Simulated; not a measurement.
# Ag4, a composed functional: a self-consistent calculation at fixed positions

Program: an electronic-structure code (development build), plane waves with its own PAW datasets. The cell is a crystal's, with a point defect. It was generated, and needn't be a real material.

## Input

Lengths are in Å, energies in eV and positions fractional. Keys for the starting density, mixing and convergence are left out.

```yaml
crystal:
  lattice:
    - [-0.055227, -0.024224, 4.162901]
    - [3.205573, -3.147185, 2.056587]
    - [3.192559, 3.078945, -2.145171]
  atoms:
    - { symbol: Ag, position: [0.335015, 0.767076, 0.553521] }
    - { symbol: Ag, position: [0.086369, 0.424726, 0.764439] }
    - { symbol: Ag, position: [0.573929, 0.267089, 0.426401] }
    - { symbol: Ag, position: [0.803751, 0.652102, 0.159701] }
kpoints:
  mp_grid: { grid: [5, 4, 4], shift: [0.0, 0.5, 0.0] }
magnetization:
  spin_polarized: false
scf:
  occupations: { method: fermi_dirac, width: 0.1058 }
  lower_state_search: "off"
hamiltonian:
  pseudopotentials: { kind: paw }
  xc: { exchange: pbe, correlation: pbe }
basis:
  ecutwfc: 420
```

## Result

- Free energy: -30359.5765 eV per cell, -7589.8941 eV per atom (its zero depends on the PAW datasets)
- Energy extrapolated to zero smearing: -30359.5592 eV per cell
- Valence electrons: 76
- k-points at the start of the run: 40
- Spin: not polarised

Electrons near each atom are the smooth valence density's integral over a sphere (radii in Å: Ag 1.40). The spheres may overlap, only waves up to 11 Å⁻¹ are summed, and the values aren't ionic charges.

| Atom | Electrons |
|---|---|
| Ag 1 | 18.33 |
| Ag 2 | 18.22 |
| Ag 3 | 18.28 |
| Ag 4 | 18.18 |

Long-wave Fourier components of the smooth valence density, as its integral over the cell times exp(-iG·r), in electrons:

| h k l | d, Å | Re | Im |
|---|---|---|---|
| 0 1 0 | 4.501 | -23.0 | 5.65 |
| 0 0 1 | 4.404 | -18.8 | 0.57 |
| 1 0 -1 | 3.532 | -3.54 | 0.96 |
| 1 1 -1 | 3.476 | -29.4 | -2.35 |
| 1 1 0 | 3.445 | -8.46 | 0.54 |
| 1 0 0 | 3.436 | -2.88 | 0.24 |
| 0 1 1 | 3.198 | -0.26 | 0.43 |
| 0 1 -1 | 3.100 | -9.81 | 8.59 |
| 1 -1 -1 | 2.382 | 36.3 | 12.8 |
| 1 0 -2 | 2.366 | -20.2 | 2.55 |
| 1 2 0 | 2.341 | 31.9 | -1.34 |
| 1 -1 0 | 2.332 | -12.2 | -4.92 |
| 1 2 -1 | 2.330 | 6.21 | -5.73 |
| 1 1 -2 | 2.328 | 36.7 | -5.43 |

This state isn't known to be the ground state.
